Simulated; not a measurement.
# Si2LuAs2, PBEsol: a self-consistent calculation at fixed positions

Program: an electronic-structure code (development build), plane waves with its own PAW datasets. The cell is a known structure type with other elements put in, at an estimated volume. It was generated, and needn't be a real material.

## Input

Lengths are in Å, energies in eV and positions fractional. Keys for the starting density, mixing and convergence are left out.

```yaml
crystal:
  lattice:
    - [0.0, 4.214635, 0.0]
    - [4.214635, 0.0, 0.0]
    - [2.107317, 2.107317, -5.114279]
  atoms:
    - { symbol: Si, position: [0.37, 0.37, 0.26] }
    - { symbol: Si, position: [0.63, 0.63, 0.74] }
    - { symbol: Lu, position: [0.0, 0.0, 0.0] }
    - { symbol: As, position: [0.75, 0.25, 0.5] }
    - { symbol: As, position: [0.25, 0.75, 0.5] }
kpoints:
  mp_grid: { grid: [5, 5, 4], shift: [0.5, 0.5, 0.0] }
magnetization:
  spin_polarized: false
scf:
  occupations: { method: gaussian, width: 0.1838 }
  lower_state_search: "off"
hamiltonian:
  pseudopotentials: { kind: paw }
  xc: pbesol
basis:
  ecutwfc: 420
```

## Result

- Free energy: -25479.5452 eV per cell, -5095.9090 eV per atom (its zero depends on the PAW datasets)
- Energy extrapolated to zero smearing: -25479.5074 eV per cell
- Valence electrons: 63
- k-points at the start of the run: 33
- Spin: not polarised

Electrons near each atom are the smooth valence density's integral over a sphere (radii in Å: Si 1.40, Lu 1.40, As 1.40). The spheres may overlap, only waves up to 11 Å⁻¹ are summed, and the values aren't ionic charges.

| Atom | Electrons |
|---|---|
| Si 1 | 3.59 |
| Si 2 | 3.59 |
| Lu 3 | 22.75 |
| As 4 | 14.37 |
| As 5 | 14.37 |

Long-wave Fourier components of the smooth valence density, as its integral over the cell times exp(-iG·r), in electrons:

| h k l | d, Å | Re | Im |
|---|---|---|---|
| 0 0 1 | 5.114 | -4.54 | 0.00 |
| 0 1 0 | 3.897 | 16.9 | 0.00 |
| 0 1 1 | 3.897 | 16.9 | 0.00 |
| 1 0 0 | 3.897 | 16.9 | 0.00 |
| 1 0 1 | 3.897 | 16.9 | 0.00 |
| 1 1 1 | 2.980 | -0.88 | 0.00 |
| 1 -1 0 | 2.980 | -0.88 | 0.00 |
| 0 1 2 | 2.651 | 16.9 | 0.00 |
| 0 1 -1 | 2.651 | 16.9 | 0.00 |
| 1 0 2 | 2.651 | 16.9 | 0.00 |
| 1 0 -1 | 2.651 | 16.9 | 0.00 |
| 1 -1 1 | 2.575 | 33.4 | 0.00 |
| 1 -1 -1 | 2.575 | 33.4 | 0.00 |
| 1 1 0 | 2.575 | 33.4 | 0.00 |

This state isn't known to be the ground state.
